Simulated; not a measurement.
# GdCuGa3, PBE: a self-consistent calculation at fixed positions

Program: an electronic-structure code (development build), plane waves with its own PAW datasets. The cell is strained, with displaced atoms. It was generated, and needn't be a real material.

## Input

Lengths are in Å, energies in eV and positions fractional. Keys for the starting density, mixing and convergence are left out.

```yaml
crystal:
  lattice:
    - [0.054955, 4.009072, 0.05539]
    - [4.065336, 0.054955, 0.059406]
    - [1.984191, 1.961195, -5.309849]
  atoms:
    - { symbol: Gd, position: [0.153368, 0.145843, 0.729858] }
    - { symbol: Cu, position: [0.500086, 0.497697, 0.008218] }
    - { symbol: Ga, position: [0.856344, 0.378869, 0.222243] }
    - { symbol: Ga, position: [0.337374, 0.838381, 0.277829] }
    - { symbol: Ga, position: [0.781725, 0.756307, 0.544477] }
kpoints:
  mp_grid: { grid: [5, 5, 4], shift: [0.0, 0.5, 0.5] }
magnetization:
  spin_polarized: false
scf:
  occupations: { method: fermi_dirac }
  lower_state_search: "off"
hamiltonian:
  pseudopotentials: { kind: paw }
  xc: pbe
basis:
  ecutwfc: 420
```

## Result

- Free energy: -27301.0235 eV per cell, -5460.2047 eV per atom (its zero depends on the PAW datasets)
- Energy extrapolated to zero smearing: -27300.5894 eV per cell
- Valence electrons: 76
- k-points at the start of the run: 50
- Spin: not polarised

Electrons near each atom are the smooth valence density's integral over a sphere (radii in Å: Gd 1.40, Cu 1.40, Ga 1.40). The spheres may overlap, only waves up to 11 Å⁻¹ are summed, and the values aren't ionic charges.

| Atom | Electrons |
|---|---|
| Gd 1 | 15.89 |
| Cu 2 | 18.90 |
| Ga 3 | 12.28 |
| Ga 4 | 12.30 |
| Ga 5 | 12.40 |

Long-wave Fourier components of the smooth valence density, as its integral over the cell times exp(-iG·r), in electrons:

| h k l | d, Å | Re | Im |
|---|---|---|---|
| 0 0 1 | 5.364 | 4.48 | -5.48 |
| 0 1 0 | 3.836 | -9.99 | 1.67 |
| 1 0 0 | 3.787 | -5.83 | -0.94 |
| 0 1 1 | 3.765 | -10.9 | -1.06 |
| 1 0 1 | 3.722 | -10.0 | 2.03 |
| 1 1 1 | 2.892 | 14.9 | -11.8 |
| 1 -1 0 | 2.816 | 15.2 | -3.38 |
| 0 1 -1 | 2.723 | -23.4 | -18.1 |
| 1 0 -1 | 2.704 | -19.4 | -10.4 |
| 0 0 2 | 2.682 | -4.19 | -8.37 |
| 0 1 2 | 2.648 | -19.1 | 16.3 |
| 1 0 2 | 2.634 | -10.9 | 10.9 |
| 1 1 0 | 2.588 | 7.15 | -22.3 |
| 1 1 2 | 2.505 | 3.53 | 28.9 |

This state isn't known to be the ground state.
